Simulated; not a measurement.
# O, r2SCAN: a self-consistent calculation at fixed positions

Program: an electronic-structure code (development build), plane waves with its own PAW datasets. The system is an isolated atom, molecule or cluster in a periodic box.

## Input

Lengths are in Å, energies in eV and positions fractional. Keys for the starting density, mixing and convergence are left out.

```yaml
crystal:
  lattice:
    - [8.979924, 0.0, 0.0]
    - [0.0, 9.202824, 0.0]
    - [0.0, 0.0, 9.028643]
  atoms:
    - { symbol: O, position: [0.5, 0.5, 0.5], spin: 2.0 }
kpoints:
  mp_grid: { grid: [1, 1, 1], shift: [0.0, 0.0, 0.0] }
magnetization:
  spin_polarized: true
scf:
  occupations: { method: fermi_dirac, width: 0.0602 }
hamiltonian:
  pseudopotentials: { kind: paw }
  xc: r2scan
basis:
  ecutwfc: 500
```

## Result

- Free energy: -563.1424 eV per cell, -563.1424 eV per atom (its zero depends on the PAW datasets)
- Energy extrapolated to zero smearing: -563.1424 eV per cell
- Valence electrons: 6
- k-points at the start of the run: 1 (the crystal's symmetry wasn't imposed)
- Spin: collinear
- Total spin moment of the cell: about 2.0 μB

Electrons near each atom are the smooth valence density's integral over a sphere (radii in Å: O 0.95). The spheres may overlap, only waves up to 11 Å⁻¹ are summed, and the values aren't ionic charges. The spin moments are the program's own, from other spheres that don't overlap.

| Atom | Electrons | Spin moment, μB |
|---|---|---|
| O 1 | 5.04 | 2.00 |

Long-wave Fourier components of the smooth valence density, as its integral over the cell times exp(-iG·r), in electrons:

| h k l | d, Å | Re | Im |
|---|---|---|---|
| 0 1 0 | 9.203 | -5.78 | 0.00 |
| 0 0 1 | 9.029 | -5.74 | 0.00 |
| 1 0 0 | 8.980 | -5.74 | 0.00 |
| 0 1 1 | 6.445 | 5.53 | 0.00 |
| 0 1 -1 | 6.445 | 5.53 | 0.00 |
| 1 1 0 | 6.427 | 5.53 | 0.00 |
| 1 -1 0 | 6.427 | 5.53 | 0.00 |
| 1 0 1 | 6.367 | 5.44 | 0.00 |
| 1 0 -1 | 6.367 | 5.55 | 0.00 |
| 1 1 1 | 5.236 | -5.25 | 0.00 |
| 1 1 -1 | 5.236 | -5.36 | 0.00 |
| 1 -1 1 | 5.236 | -5.25 | 0.00 |
| 1 -1 -1 | 5.236 | -5.36 | 0.00 |
| 0 2 0 | 4.601 | 5.19 | 0.00 |

This state isn't known to be the ground state.
